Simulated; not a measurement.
# Ca4Si8O20, r2SCAN: a self-consistent calculation at fixed positions

Program: an electronic-structure code (development build), plane waves with its own PAW datasets. The cell is strained, with displaced atoms. It was generated, and needn't be a real material.

## Input

Lengths are in Å, energies in eV and positions fractional. Keys for the starting density, mixing and convergence are left out.

```yaml
crystal:
  lattice:
    - [-4.00918, -0.001409, -5.742349]
    - [-7.73798, -4.115354, 2.884433]
    - [-1.2502, 4.13376, 2.88199]
  atoms:
    - { symbol: Ca, position: [0.945761, 0.773483, 0.598093] }
    - { symbol: Ca, position: [0.439018, 0.304557, 0.133868] }
    - { symbol: Ca, position: [0.528298, 0.70915, 0.851311] }
    - { symbol: Ca, position: [0.043632, 0.212046, 0.375774] }
    - { symbol: Si, position: [0.000601, 0.512308, 0.996577] }
    - { symbol: Si, position: [0.480317, 0.010611, 0.493447] }
    - { symbol: Si, position: [0.786412, 0.236047, 0.7718] }
    - { symbol: Si, position: [0.254048, 0.765224, 0.271396] }
    - { symbol: Si, position: [0.708468, 0.532606, 0.382151] }
    - { symbol: Si, position: [0.227448, 0.023966, 0.944103] }
    - { symbol: Si, position: [0.77818, 0.96477, 0.118786] }
    - { symbol: Si, position: [0.277714, 0.456462, 0.593393] }
    - { symbol: O, position: [0.884549, 0.343254, 0.940558] }
    - { symbol: O, position: [0.39593, 0.835247, 0.473622] }
    - { symbol: O, position: [0.581383, 0.154212, 0.513853] }
    - { symbol: O, position: [0.068999, 0.64476, 0.006018] }
    - { symbol: O, position: [0.98248, 0.099197, 0.763256] }
    - { symbol: O, position: [0.498445, 0.608769, 0.24396] }
    - { symbol: O, position: [0.854136, 0.581525, 0.202446] }
    - { symbol: O, position: [0.349868, 0.093312, 0.686429] }
    - { symbol: O, position: [0.522956, 0.398783, 0.772243] }
    - { symbol: O, position: [0.015961, 0.876911, 0.265703] }
    - { symbol: O, position: [0.653684, 0.938056, 0.300394] }
    - { symbol: O, position: [0.162982, 0.444908, 0.76584] }
    - { symbol: O, position: [0.688634, 0.904203, 0.841414] }
    - { symbol: O, position: [0.170603, 0.410699, 0.274517] }
    - { symbol: O, position: [0.741691, 0.168258, 0.022801] }
    - { symbol: O, position: [0.256572, 0.645367, 0.545042] }
    - { symbol: O, position: [0.791479, 0.600035, 0.685436] }
    - { symbol: O, position: [0.336221, 0.099062, 0.225345] }
    - { symbol: O, position: [0.754769, 0.363369, 0.464864] }
    - { symbol: O, position: [0.246506, 0.854526, 0.967234] }
kpoints:
  mp_grid: { grid: [3, 2, 4], shift: [0.5, 0.5, 0.0] }
magnetization:
  spin_polarized: false
scf:
  occupations: { method: fermi_dirac, width: 0.0399 }
  lower_state_search: "off"
hamiltonian:
  pseudopotentials: { kind: paw }
  xc: r2scan
basis:
  ecutwfc: 500
```

## Result

- Free energy: -23804.0424 eV per cell, -743.8763 eV per atom (its zero depends on the PAW datasets)
- Energy extrapolated to zero smearing: -23804.0424 eV per cell
- Valence electrons: 192
- k-points at the start of the run: 12
- Spin: not polarised

Electrons near each atom are the smooth valence density's integral over a sphere (radii in Å: Ca 1.40, Si 1.40, O 0.95). The spheres may overlap, only waves up to 11 Å⁻¹ are summed, and the values aren't ionic charges.

| Atom | Electrons |
|---|---|
| Ca 1 | 8.78 |
| Ca 2 | 8.75 |
| Ca 3 | 8.84 |
| Ca 4 | 8.68 |
| Si 5 | 8.01 |
| Si 6 | 7.77 |
| Si 7 | 7.82 |
| Si 8 | 6.99 |
| Si 9 | 8.38 |
| Si 10 | 6.54 |
| Si 11 | 7.57 |
| Si 12 | 8.01 |
| O 13 | 6.10 |
| O 14 | 6.15 |
| O 15 | 6.00 |
| O 16 | 6.14 |
| O 17 | 6.00 |
| O 18 | 6.08 |
| O 19 | 5.96 |
| O 20 | 5.89 |
| O 21 | 5.88 |
| O 22 | 6.02 |
| O 23 | 6.05 |
| O 24 | 6.13 |
| O 25 | 5.99 |
| O 26 | 6.05 |
| O 27 | 5.98 |
| O 28 | 5.98 |
| O 29 | 5.99 |
| O 30 | 6.14 |
| O 31 | 6.02 |
| O 32 | 6.05 |

Long-wave Fourier components of the smooth valence density, as its integral over the cell times exp(-iG·r), in electrons:

| h k l | d, Å | Re | Im |
|---|---|---|---|
| 0 1 0 | 8.948 | -3.72 | 1.12 |
| 1 0 0 | 6.442 | -1.25 | 0.88 |
| 1 1 0 | 5.960 | -4.25 | 0.92 |
| 0 0 1 | 4.899 | -1.89 | -0.49 |
| 1 0 -1 | 4.724 | 9.64 | 2.79 |
| 1 -1 0 | 4.713 | -11.1 | -2.25 |
| 0 1 1 | 4.489 | -7.34 | -4.09 |
| 0 2 0 | 4.474 | -7.70 | -2.71 |
| 1 1 -1 | 4.328 | 0.79 | -2.23 |
| 1 2 0 | 4.181 | -0.44 | -0.18 |
| 0 1 -1 | 4.129 | 2.16 | 1.21 |
| 1 -1 -1 | 4.042 | 2.88 | 2.88 |
| 0 2 1 | 3.480 | 5.01 | 3.09 |
| 1 1 1 | 3.405 | 4.40 | 5.04 |

This state isn't known to be the ground state.
